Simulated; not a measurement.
# CoO, r2SCAN: a self-consistent calculation at fixed positions

Program: an electronic-structure code (development build), plane waves with its own PAW datasets. The cell is a known structure type with other elements put in, at an estimated volume. It was generated, and needn't be a real material.

## Input

Lengths are in Å, energies in eV and positions fractional. Keys for the starting density, mixing and convergence are left out.

```yaml
crystal:
  lattice:
    - [2.651465, 0.0, 0.0]
    - [0.0, 2.651465, 0.0]
    - [0.0, 0.0, 2.651465]
  atoms:
    - { symbol: Co, position: [0.0, 0.0, 0.0] }
    - { symbol: O, position: [0.5, 0.5, 0.5] }
kpoints:
  mp_grid: { grid: [7, 7, 7], shift: [0.5, 0.5, 0.5] }
magnetization:
  spin_polarized: false
scf:
  occupations: { method: fermi_dirac, width: 0.0175 }
  lower_state_search: "off"
hamiltonian:
  pseudopotentials: { kind: paw }
  xc: r2scan
basis:
  ecutwfc: 500
```

## Result

- Free energy: -5696.9564 eV per cell, -2848.4782 eV per atom (its zero depends on the PAW datasets)
- Energy extrapolated to zero smearing: -5696.9546 eV per cell
- Valence electrons: 23
- k-points at the start of the run: 20
- Spin: not polarised

Electrons near each atom are the smooth valence density's integral over a sphere (radii in Å: Co 1.39, O 0.95). The spheres may overlap, only waves up to 11 Å⁻¹ are summed, and the values aren't ionic charges.

| Atom | Electrons |
|---|---|
| Co 1 | 16.47 |
| O 2 | 5.51 |

Long-wave Fourier components of the smooth valence density, as its integral over the cell times exp(-iG·r), in electrons:

| h k l | d, Å | Re | Im |
|---|---|---|---|
| 0 0 1 | 2.651 | 7.71 | 0.00 |
| 0 1 0 | 2.651 | 7.71 | 0.00 |
| 1 0 0 | 2.651 | 7.71 | 0.00 |
| 0 1 1 | 1.875 | 11.8 | 0.00 |
| 0 1 -1 | 1.875 | 11.8 | 0.00 |
| 1 0 1 | 1.875 | 11.8 | 0.00 |
| 1 0 -1 | 1.875 | 11.8 | 0.00 |
| 1 1 0 | 1.875 | 11.8 | 0.00 |
| 1 -1 0 | 1.875 | 11.8 | 0.00 |
| 1 1 1 | 1.531 | 5.50 | 0.00 |
| 1 1 -1 | 1.531 | 5.50 | 0.00 |
| 1 -1 1 | 1.531 | 5.50 | 0.00 |
| 1 -1 -1 | 1.531 | 5.50 | 0.00 |
| 0 0 2 | 1.326 | 7.36 | 0.00 |

This state isn't known to be the ground state.
